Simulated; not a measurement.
# Zr4Te4, a composed functional: a self-consistent calculation at fixed positions

Program: an electronic-structure code (development build), plane waves with its own PAW datasets. The cell is strained, with displaced atoms. It was generated, and needn't be a real material.

## Input

Lengths are in Å, energies in eV and positions fractional. Keys for the starting density, mixing and convergence are left out.

```yaml
crystal:
  lattice:
    - [5.656259, 3.270131, 0.00413]
    - [-3.778299, 6.553182, 0.000847]
    - [0.001902, 0.0016, 3.876504]
  atoms:
    - { symbol: Zr, position: [0.02366, 0.998399, 0.04935] }
    - { symbol: Zr, position: [0.014949, 0.492267, 0.003229] }
    - { symbol: Zr, position: [0.469087, 0.744718, 0.008834] }
    - { symbol: Zr, position: [0.495066, 0.254525, 0.962479] }
    - { symbol: Te, position: [0.134689, 0.276855, 0.518556] }
    - { symbol: Te, position: [0.159058, 0.76319, 0.487534] }
    - { symbol: Te, position: [0.66236, 0.00963, 0.4669] }
    - { symbol: Te, position: [0.688212, 0.516307, 0.512491] }
kpoints:
  mp_grid: { grid: [3, 3, 5], shift: [0.0, 0.0, 0.0] }
magnetization:
  spin_polarized: false
scf:
  occupations: { method: tetrahedron }
  lower_state_search: "off"
hamiltonian:
  pseudopotentials: { kind: paw }
  xc:
    exchange: { pbe: { weight: 1.0, kappa: 0.643, mu: 0.1283 } }
    correlation: pbe
basis:
  ecutwfc: 420
```

## Result

- Free energy: -44077.9493 eV per cell, -5509.7437 eV per atom (its zero depends on the PAW datasets)
- Valence electrons: 112
- k-points at the start of the run: 23
- Spin: not polarised

Electrons near each atom are the smooth valence density's integral over a sphere (radii in Å: Zr 1.40, Te 1.40). The spheres may overlap, only waves up to 11 Å⁻¹ are summed, and the values aren't ionic charges.

| Atom | Electrons |
|---|---|
| Zr 1 | 10.10 |
| Zr 2 | 10.22 |
| Zr 3 | 10.03 |
| Zr 4 | 9.95 |
| Te 5 | 14.41 |
| Te 6 | 14.42 |
| Te 7 | 14.25 |
| Te 8 | 14.28 |

Long-wave Fourier components of the smooth valence density, as the integral over the cell of the density times exp(-iG·r), in electrons:

| h k l | d, Å | Re | Im |
|---|---|---|---|
| 0 1 0 | 7.564 | -1.83 | 0.35 |
| 1 0 0 | 6.534 | 4.26 | -2.09 |
| 1 1 0 | 4.947 | -0.08 | -2.34 |
| 1 -1 0 | 4.942 | -4.41 | 1.15 |
| 0 0 1 | 3.877 | -15.0 | -2.20 |
| 0 2 0 | 3.782 | 0.55 | 2.77 |
| 0 1 1 | 3.450 | 4.12 | -5.99 |
| 0 1 -1 | 3.450 | -3.59 | 4.64 |
| 1 0 1 | 3.336 | -2.23 | -7.08 |
| 1 0 -1 | 3.332 | -4.09 | -2.66 |
| 1 2 0 | 3.275 | 11.7 | 38.2 |
| 1 -2 0 | 3.272 | -2.05 | 27.4 |
| 2 0 0 | 3.267 | 7.69 | -35.2 |
| 1 1 1 | 3.053 | 3.76 | -1.43 |

This state isn't known to be the ground state.
